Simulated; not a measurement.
# Si2Pt2La, a composed functional: a self-consistent calculation at fixed positions

Program: an electronic-structure code (development build), plane waves with its own PAW datasets. The cell matches entry 1538217 of the Crystallography Open Database, at 1.021 times its volume per atom.

## Input

Lengths are in Å, energies in eV and positions fractional. Keys for the starting density, mixing and convergence are left out.

```yaml
crystal:
  lattice:
    - [-2.15842696, 2.15842696, 4.9482055]
    - [2.15842696, -2.15842696, 4.9482055]
    - [2.15842696, 2.15842696, -4.9482055]
  atoms:
    - { symbol: Si, position: [0.375, 0.375, 0.0] }
    - { symbol: Si, position: [0.625, 0.625, 0.0] }
    - { symbol: Pt, position: [0.75, 0.25, 0.5] }
    - { symbol: Pt, position: [0.25, 0.75, 0.5] }
    - { symbol: La, position: [0.0, 0.0, 0.0] }
kpoints:
  mp_grid: { grid: [3, 3, 4], shift: [0, 0, 0] }
magnetization:
  spin_polarized: false
scf:
  occupations: { method: gaussian, width: 0.0182 }
hamiltonian:
  pseudopotentials: { kind: paw }
  xc: { exchange: pbe, correlation: pbe, exx: { coeff: 0.136 } }
basis:
  ecutwfc: 420
```

## Result

The hybrid ran on the mesh above. Its free energy and density were then corrected to a 5×5×6 mesh, by adding the change that a PBE run showed between the two meshes.

- Free energy: -32574.8638 eV per cell, -6514.9728 eV per atom (its zero depends on the PAW datasets)
- Valence electrons: 55
- k-points at the start of the run: 14
- Spin: not polarised

Electrons near each atom are the smooth valence density's integral over a sphere (radii in Å: Si 1.40, Pt 1.40, La 1.40). The spheres may overlap, only waves up to 11 Å⁻¹ are summed, and the values aren't ionic charges.

| Atom | Electrons |
|---|---|
| Si 1 | 3.66 |
| Si 2 | 3.66 |
| Pt 3 | 17.19 |
| Pt 4 | 17.19 |
| La 5 | 8.19 |

Long-wave Fourier components of the smooth valence density, as its integral over the cell times exp(-iG·r), in electrons:

| h k l | d, Å | Re | Im |
|---|---|---|---|
| 1 1 -1 | 4.948 | -22.3 | 0.00 |
| 0 1 0 | 3.957 | 3.15 | 0.00 |
| 0 1 -1 | 3.957 | 3.15 | 0.00 |
| 1 0 0 | 3.957 | 3.15 | 0.00 |
| 1 0 -1 | 3.957 | 3.15 | 0.00 |
| 0 0 1 | 3.053 | -15.9 | 0.00 |
| 1 -1 0 | 3.053 | -15.9 | 0.00 |
| 1 2 -2 | 2.621 | 3.93 | 0.00 |
| 1 2 -1 | 2.621 | 3.93 | 0.00 |
| 2 1 -2 | 2.621 | 3.93 | 0.00 |
| 2 1 -1 | 2.621 | 3.93 | 0.00 |
| 0 2 -1 | 2.598 | 21.6 | 0.00 |
| 1 1 0 | 2.598 | 21.6 | 0.00 |
| 1 1 -2 | 2.598 | 21.6 | 0.00 |

This state isn't known to be the ground state.
